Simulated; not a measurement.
# Nb4F4Sn4, PBE: a self-consistent calculation at fixed positions

Program: an electronic-structure code (development build), plane waves with its own PAW datasets. The cell is disordered. It was generated, and needn't be a real material.

## Input

Lengths are in Å, energies in eV and positions fractional. Keys for the starting density, mixing and convergence are left out.

```yaml
crystal:
  lattice:
    - [5.486957, 0.152796, -0.737839]
    - [1.841685, 6.523006, -0.785278]
    - [0.853234, -0.092833, 5.920387]
  atoms:
    - { symbol: Nb, position: [0.159178, 0.137792, 0.634249] }
    - { symbol: Nb, position: [0.41468, 0.443397, 0.400242] }
    - { symbol: Nb, position: [0.520078, 0.340451, 0.88699] }
    - { symbol: Nb, position: [0.975401, 0.448834, 0.085514] }
    - { symbol: F, position: [0.490878, 0.864675, 0.776514] }
    - { symbol: F, position: [0.747675, 0.840319, 0.022342] }
    - { symbol: F, position: [0.121024, 0.496786, 0.720942] }
    - { symbol: F, position: [0.030148, 0.754269, 0.279229] }
    - { symbol: Sn, position: [0.143181, 0.795622, 0.892427] }
    - { symbol: Sn, position: [0.859036, 0.091835, 0.242561] }
    - { symbol: Sn, position: [0.363478, 0.051636, 0.143977] }
    - { symbol: Sn, position: [0.787873, 0.664001, 0.528109] }
kpoints:
  mp_grid: { grid: [4, 3, 3], shift: [0.5, 0.5, 0.0] }
magnetization:
  spin_polarized: false
scf:
  occupations: { method: fermi_dirac }
  lower_state_search: "off"
hamiltonian:
  pseudopotentials: { kind: paw }
  xc: pbe
basis:
  ecutwfc: 420
```

## Result

- Free energy: -45528.9519 eV per cell, -3794.0793 eV per atom (its zero depends on the PAW datasets)
- Energy extrapolated to zero smearing: -45528.7977 eV per cell
- Valence electrons: 136
- k-points at the start of the run: 18
- Spin: not polarised

Electrons near each atom are the smooth valence density's integral over a sphere (radii in Å: Nb 1.40, F 0.96, Sn 1.40). The spheres may overlap, only waves up to 11 Å⁻¹ are summed, and the values aren't ionic charges.

| Atom | Electrons |
|---|---|
| Nb 1 | 11.07 |
| Nb 2 | 11.12 |
| Nb 3 | 11.15 |
| Nb 4 | 11.21 |
| F 5 | 6.74 |
| F 6 | 6.76 |
| F 7 | 6.76 |
| F 8 | 6.74 |
| Sn 9 | 12.42 |
| Sn 10 | 12.44 |
| Sn 11 | 12.46 |
| Sn 12 | 12.23 |

Long-wave Fourier components of the smooth valence density, as its integral over the cell times exp(-iG·r), in electrons:

| h k l | d, Å | Re | Im |
|---|---|---|---|
| 0 1 0 | 6.458 | 0.75 | 3.25 |
| 0 0 1 | 5.953 | 12.3 | -3.05 |
| 1 0 0 | 5.263 | 10.5 | -8.17 |
| 1 1 0 | 4.893 | -10.8 | 8.53 |
| 0 1 -1 | 4.608 | 18.2 | 7.75 |
| 0 1 1 | 4.178 | 3.82 | -6.87 |
| 1 0 1 | 4.022 | 11.5 | -9.25 |
| 1 0 -1 | 3.869 | -12.0 | 3.77 |
| 1 1 -1 | 3.852 | -6.41 | 9.49 |
| 1 1 1 | 3.712 | 8.97 | 0.22 |
| 1 -1 0 | 3.572 | 6.02 | -13.4 |
| 1 2 0 | 3.238 | -1.47 | -22.9 |
| 0 2 0 | 3.229 | 2.87 | 3.85 |
| 1 -1 1 | 3.178 | -19.8 | -5.06 |

This state isn't known to be the ground state.
